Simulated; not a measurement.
# Ga8Sr4, a composed functional: a self-consistent calculation at fixed positions

Program: an electronic-structure code (development build), plane waves with its own PAW datasets. The cell is a known structure type with other elements put in, at an estimated volume, with no exact symmetry. It was generated, and needn't be a real material.

## Input

Lengths are in Å, energies in eV and positions fractional. Keys for the starting density, mixing and convergence are left out.

```yaml
crystal:
  lattice:
    - [4.47151743, 0.06945747, -0.13283539]
    - [-2.17560749, 3.97051994, 0.17884895]
    - [-0.54464751, 0.532303, 19.22453432]
  atoms:
    - { symbol: Ga, position: [0.343695, 0.641927, 0.16044] }
    - { symbol: Ga, position: [0.665026, 0.351839, 0.672737] }
    - { symbol: Ga, position: [0.323897, 0.661084, 0.339784] }
    - { symbol: Ga, position: [0.651108, 0.34931, 0.838756] }
    - { symbol: Sr, position: [0.013502, 0.985421, 0.997809] }
    - { symbol: Sr, position: [0.991087, 0.977321, 0.499803] }
    - { symbol: Ga, position: [0.365491, 0.673958, 0.613] }
    - { symbol: Ga, position: [0.686932, 0.287805, 0.12628] }
    - { symbol: Ga, position: [0.333408, 0.665323, 0.883319] }
    - { symbol: Ga, position: [0.660536, 0.323485, 0.388479] }
    - { symbol: Sr, position: [0.006178, 0.970977, 0.256642] }
    - { symbol: Sr, position: [0.982411, 0.969276, 0.752354] }
kpoints:
  mp_grid: { grid: [5, 5, 1], shift: [0.5, 0.5, 0.5] }
magnetization:
  spin_polarized: false
scf:
  occupations: { method: fermi_dirac, width: 0.1011 }
  lower_state_search: "off"
hamiltonian:
  pseudopotentials: { kind: paw }
  xc: { exchange: pbe, correlation: lda }
basis:
  ecutwfc: 420
```

## Result

- Free energy: -44893.7654 eV per cell, -3741.1471 eV per atom (its zero depends on the PAW datasets)
- Energy extrapolated to zero smearing: -44893.6062 eV per cell
- Valence electrons: 144
- k-points at the start of the run: 13
- Spin: not polarised

Electrons near each atom are the smooth valence density's integral over a sphere (radii in Å: Ga 1.40, Sr 1.40). The spheres may overlap, only waves up to 11 Å⁻¹ are summed, and the values aren't ionic charges.

| Atom | Electrons |
|---|---|
| Ga 1 | 11.95 |
| Ga 2 | 11.97 |
| Ga 3 | 11.96 |
| Ga 4 | 11.97 |
| Sr 5 | 7.95 |
| Sr 6 | 7.96 |
| Ga 7 | 11.90 |
| Ga 8 | 11.94 |
| Ga 9 | 11.93 |
| Ga 10 | 11.91 |
| Sr 11 | 8.12 |
| Sr 12 | 8.13 |

Long-wave Fourier components of the smooth valence density, as its integral over the cell times exp(-iG·r), in electrons:

| h k l | d, Å | Re | Im |
|---|---|---|---|
| 0 0 1 | 19.176 | -0.49 | 0.20 |
| 0 0 2 | 9.588 | -18.2 | 2.12 |
| 0 0 3 | 6.392 | -2.66 | -1.48 |
| 0 0 4 | 4.794 | -40.2 | 3.51 |
| 0 1 0 | 3.999 | -17.6 | 2.65 |
| 0 1 1 | 3.960 | 4.00 | -3.94 |
| 1 0 0 | 3.954 | -19.4 | 1.32 |
| 1 0 -1 | 3.891 | 8.75 | 1.50 |
| 0 1 -1 | 3.871 | -3.01 | 0.69 |
| 1 0 1 | 3.854 | -6.22 | -3.42 |
| 1 -1 0 | 3.845 | -14.8 | -0.26 |
| 0 0 5 | 3.835 | -0.81 | 4.56 |
| 1 -1 -1 | 3.828 | -10.8 | -3.41 |
| 0 1 2 | 3.768 | 8.35 | 0.01 |

This state isn't known to be the ground state.
